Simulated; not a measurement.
# Sr6Ga2N6, a composed functional: a self-consistent calculation at fixed positions

Program: an electronic-structure code (development build), plane waves with its own PAW datasets. The cell matches entry 4313275 of the Crystallography Open Database, at 1.041 times its volume per atom.

## Input

Lengths are in Å, energies in eV and positions fractional. Keys for the starting density, mixing and convergence are left out.

```yaml
crystal:
  lattice:
    - [7.68679974, 0.0, 0.0]
    - [-3.84339987, 6.65696723, 0.0]
    - [0.0, 0.0, 5.48333157]
  atoms:
    - { symbol: Sr, position: [0.35678, 0.28378, 0.25] }
    - { symbol: Sr, position: [0.073, 0.35678, 0.75] }
    - { symbol: Sr, position: [0.71622, 0.073, 0.25] }
    - { symbol: Sr, position: [0.64322, 0.71622, 0.75] }
    - { symbol: Sr, position: [0.927, 0.64322, 0.25] }
    - { symbol: Sr, position: [0.28378, 0.927, 0.75] }
    - { symbol: Ga, position: [0.3333, 0.6667, 0.25] }
    - { symbol: Ga, position: [0.6666, 0.3333, 0.75] }
    - { symbol: "N", position: [0.0922, 0.3988, 0.25] }
    - { symbol: "N", position: [0.6934, 0.0922, 0.75] }
    - { symbol: "N", position: [0.6012, 0.6934, 0.25] }
    - { symbol: "N", position: [0.9078, 0.6012, 0.75] }
    - { symbol: "N", position: [0.3066, 0.9078, 0.25] }
    - { symbol: "N", position: [0.3988, 0.3066, 0.75] }
kpoints:
  mp_grid: { grid: [3, 3, 4], shift: [0.0, 0.0, 0.0] }
magnetization:
  spin_polarized: false
scf:
  occupations: { method: gaussian, width: 0.0196 }
  lower_state_search: "off"
hamiltonian:
  pseudopotentials: { kind: paw }
  xc: { exchange: slater, correlation: lyp }
basis:
  ecutwfc: 420
```

## Result

- Free energy: -29966.0604 eV per cell, -2140.4329 eV per atom (its zero depends on the PAW datasets)
- Energy extrapolated to zero smearing: -29966.0604 eV per cell
- Valence electrons: 116
- k-points at the start of the run: 15
- Spin: not polarised

Electrons near each atom are the smooth valence density's integral over a sphere (radii in Å: Sr 1.40, Ga 1.40, N 1.02). The spheres may overlap, only waves up to 11 Å⁻¹ are summed, and the values aren't ionic charges.

| Atom | Electrons |
|---|---|
| Sr 1 | 8.10 |
| Sr 2 | 8.09 |
| Sr 3 | 8.09 |
| Sr 4 | 8.10 |
| Sr 5 | 8.09 |
| Sr 6 | 8.09 |
| Ga 7 | 12.69 |
| Ga 8 | 12.69 |
| N 9 | 4.64 |
| N 10 | 4.64 |
| N 11 | 4.64 |
| N 12 | 4.64 |
| N 13 | 4.64 |
| N 14 | 4.64 |

Long-wave Fourier components of the smooth valence density, as its integral over the cell times exp(-iG·r), in electrons:

| h k l | d, Å | Re | Im |
|---|---|---|---|
| 0 1 0 | 6.657 | -13.9 | 0.00 |
| 1 0 0 | 6.657 | -13.9 | 0.00 |
| 1 -1 0 | 6.657 | -13.9 | 0.00 |
| 0 1 1 | 4.232 | 17.8 | 0.00 |
| 0 1 -1 | 4.232 | -17.8 | 0.00 |
| 1 0 1 | 4.232 | -17.8 | -0.01 |
| 1 0 -1 | 4.232 | 17.8 | 0.01 |
| 1 -1 1 | 4.232 | 17.8 | 0.01 |
| 1 -1 -1 | 4.232 | -17.8 | -0.01 |
| 1 1 0 | 3.843 | -4.43 | 0.01 |
| 1 -2 0 | 3.843 | -4.43 | 0.01 |
| 2 -1 0 | 3.843 | -4.43 | 0.01 |
| 0 2 0 | 3.329 | -15.5 | 0.00 |
| 2 0 0 | 3.329 | -15.5 | -0.01 |

This state isn't known to be the ground state.
